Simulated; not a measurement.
# Sr3As3Pt3, a composed functional: a self-consistent calculation at fixed positions

Program: an electronic-structure code (development build), plane waves with its own PAW datasets. The cell is a known structure type with other elements put in, then strained and with its atoms displaced. It was generated, and needn't be a real material.

## Input

Lengths are in Å, energies in eV and positions fractional. Keys for the starting density, mixing and convergence are left out.

```yaml
crystal:
  lattice:
    - [3.885538, 6.552924, 0.191476]
    - [-4.050413, 6.648115, -0.006534]
    - [0.115963, 0.062533, 4.44755]
  atoms:
    - { symbol: Sr, position: [0.567629, 0.392394, 0.41861] }
    - { symbol: Sr, position: [0.424981, 0.966947, 0.497387] }
    - { symbol: Sr, position: [0.012183, 0.544086, 0.46914] }
    - { symbol: As, position: [0.008521, 0.956134, 0.494872] }
    - { symbol: As, position: [0.310938, 0.326717, 0.944998] }
    - { symbol: As, position: [0.658223, 0.628224, 0.966199] }
    - { symbol: Pt, position: [0.238712, 0.74673, 0.983499] }
    - { symbol: Pt, position: [0.788338, 0.026388, 0.003263] }
    - { symbol: Pt, position: [0.953185, 0.240186, 0.060586] }
kpoints:
  mp_grid: { grid: [3, 3, 4], shift: [0.5, 0.5, 0.0] }
magnetization:
  spin_polarized: false
scf:
  occupations: { method: fermi_dirac }
  lower_state_search: "off"
hamiltonian:
  pseudopotentials: { kind: paw }
  xc: { exchange: r2scan, correlation: pbe }
basis:
  ecutwfc: 500
```

## Result

- Free energy: -62866.5106 eV per cell, -6985.1678 eV per atom (its zero depends on the PAW datasets)
- Energy extrapolated to zero smearing: -62866.4231 eV per cell
- Valence electrons: 129
- k-points at the start of the run: 19
- Spin: not polarised

Electrons near each atom are the smooth valence density's integral over a sphere (radii in Å: Sr 1.40, As 1.40, Pt 1.40). The spheres may overlap, only waves up to 11 Å⁻¹ are summed, and the values aren't ionic charges.

| Atom | Electrons |
|---|---|
| Sr 1 | 8.08 |
| Sr 2 | 7.98 |
| Sr 3 | 8.04 |
| As 4 | 13.94 |
| As 5 | 14.01 |
| As 6 | 14.00 |
| Pt 7 | 16.74 |
| Pt 8 | 16.89 |
| Pt 9 | 16.86 |

Long-wave Fourier components of the smooth valence density, as its integral over the cell times exp(-iG·r), in electrons:

| h k l | d, Å | Re | Im |
|---|---|---|---|
| 0 1 0 | 6.872 | 7.56 | -2.45 |
| 1 0 0 | 6.719 | 14.9 | 1.35 |
| 1 1 0 | 6.597 | 23.3 | 0.97 |
| 0 0 1 | 4.442 | 34.1 | -2.40 |
| 1 -1 0 | 3.963 | 9.92 | 12.7 |
| 1 2 0 | 3.888 | 22.7 | 20.1 |
| 1 0 1 | 3.809 | 3.73 | -1.98 |
| 2 1 0 | 3.805 | 24.1 | 2.92 |
| 0 1 -1 | 3.782 | -0.81 | -4.26 |
| 1 1 1 | 3.735 | 2.45 | -8.47 |
| 0 1 1 | 3.681 | -12.5 | -6.56 |
| 1 1 -1 | 3.636 | 9.95 | 2.52 |
| 1 0 -1 | 3.610 | -7.61 | 10.1 |
| 0 2 0 | 3.436 | 0.14 | 2.38 |

This state isn't known to be the ground state.
